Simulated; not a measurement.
# Ru3DyB2, LDA +U with spin-orbit coupling: a self-consistent calculation at fixed positions

Program: an electronic-structure code (development build), plane waves with its own PAW datasets. The cell is a crystal's, with a point defect. It was generated, and needn't be a real material.

## Input

Lengths are in Å, energies in eV and positions fractional. Keys for the starting density, mixing and convergence are left out.

```yaml
crystal:
  lattice:
    - [5.61567, 0.082394, -0.001814]
    - [-2.73648, 4.668437, -0.00729]
    - [-0.000996, -0.005196, 2.966933]
  atoms:
    - { symbol: Ru, position: [0.986896, 0.969899, 0.997841] }
    - { symbol: Ru, position: [0.485296, 0.984928, 0.497104] }
    - { symbol: Dy, position: [0.492214, 0.482457, 0.528373] }
    - { symbol: Ru, position: [0.980598, 0.476017, 0.445944] }
    - { symbol: B, position: [0.311091, 0.677461, 0.081426] }
    - { symbol: B, position: [0.664222, 0.334038, 0.024052] }
kpoints:
  mp_grid: { grid: [4, 4, 6], shift: [0.5, 0.5, 0.0] }
magnetization:
  noncollinear: true
  spin_orbit: true
scf:
  occupations: { method: fermi_dirac }
hamiltonian:
  pseudopotentials: { kind: paw_fr }
  xc: lda
  hubbard:
    projectors: all-electron-ortho-atomic
    sites: [{ species: Ru, l: d, u_eff: 3.22 }]
basis:
  ecutwfc: 420
```

## Result

- Free energy: -27965.7861 eV per cell, -4660.9643 eV per atom (its zero depends on the PAW datasets)
- Energy extrapolated to zero smearing: -27965.5400 eV per cell
- Valence electrons: 74
- k-points at the start of the run: 48
- Spin: spinor wavefunctions, with every site's spin moment under 0.01 μB

Electrons near each atom are the smooth valence density's integral over a sphere (radii in Å: Ru 1.40, Dy 1.40, B 1.15). The spheres may overlap, only waves up to 11 Å⁻¹ are summed, and the values aren't ionic charges.

| Atom | Electrons |
|---|---|
| Ru 1 | 14.77 |
| Ru 2 | 15.67 |
| Dy 3 | 18.74 |
| Ru 4 | 15.62 |
| B 5 | 3.44 |
| B 6 | 3.38 |

Eigenvalues of the Hubbard occupation matrices (spin and orbital together):

- Ru 1 4d: 0.48 0.48 0.60 0.60 0.79 0.79 0.86 0.86 0.89 0.89
- Ru 2 4d: 0.61 0.61 0.67 0.67 0.74 0.74 0.79 0.79 0.83 0.83
- Ru 4 4d: 0.61 0.61 0.68 0.68 0.74 0.74 0.78 0.78 0.81 0.81

Long-wave Fourier components of the smooth valence density, as its integral over the cell times exp(-iG·r), in electrons:

| h k l | d, Å | Re | Im |
|---|---|---|---|
| 1 0 0 | 4.886 | -5.40 | 0.53 |
| 1 -1 0 | 4.760 | 0.71 | -2.29 |
| 0 1 0 | 4.708 | -5.42 | -0.01 |
| 0 0 1 | 2.967 | -18.9 | -2.01 |
| 2 -1 0 | 2.807 | -0.53 | 0.40 |
| 1 1 0 | 2.775 | 5.41 | 0.27 |
| 1 -2 0 | 2.705 | -0.95 | -0.85 |
| 1 0 -1 | 2.539 | 18.5 | 5.19 |
| 1 0 1 | 2.533 | 18.5 | -3.03 |
| 1 -1 1 | 2.519 | 12.3 | 4.69 |
| 1 -1 -1 | 2.516 | 11.4 | -6.01 |
| 0 1 -1 | 2.514 | 17.0 | 1.93 |
| 0 1 1 | 2.506 | 17.2 | 3.96 |
| 2 0 0 | 2.443 | 32.2 | 5.41 |

A later search on this cell and these settings reached a state 446 meV per atom lower, so the state above isn't the ground state. An open f shell has many self-consistent states, and a run often ends in a higher one.
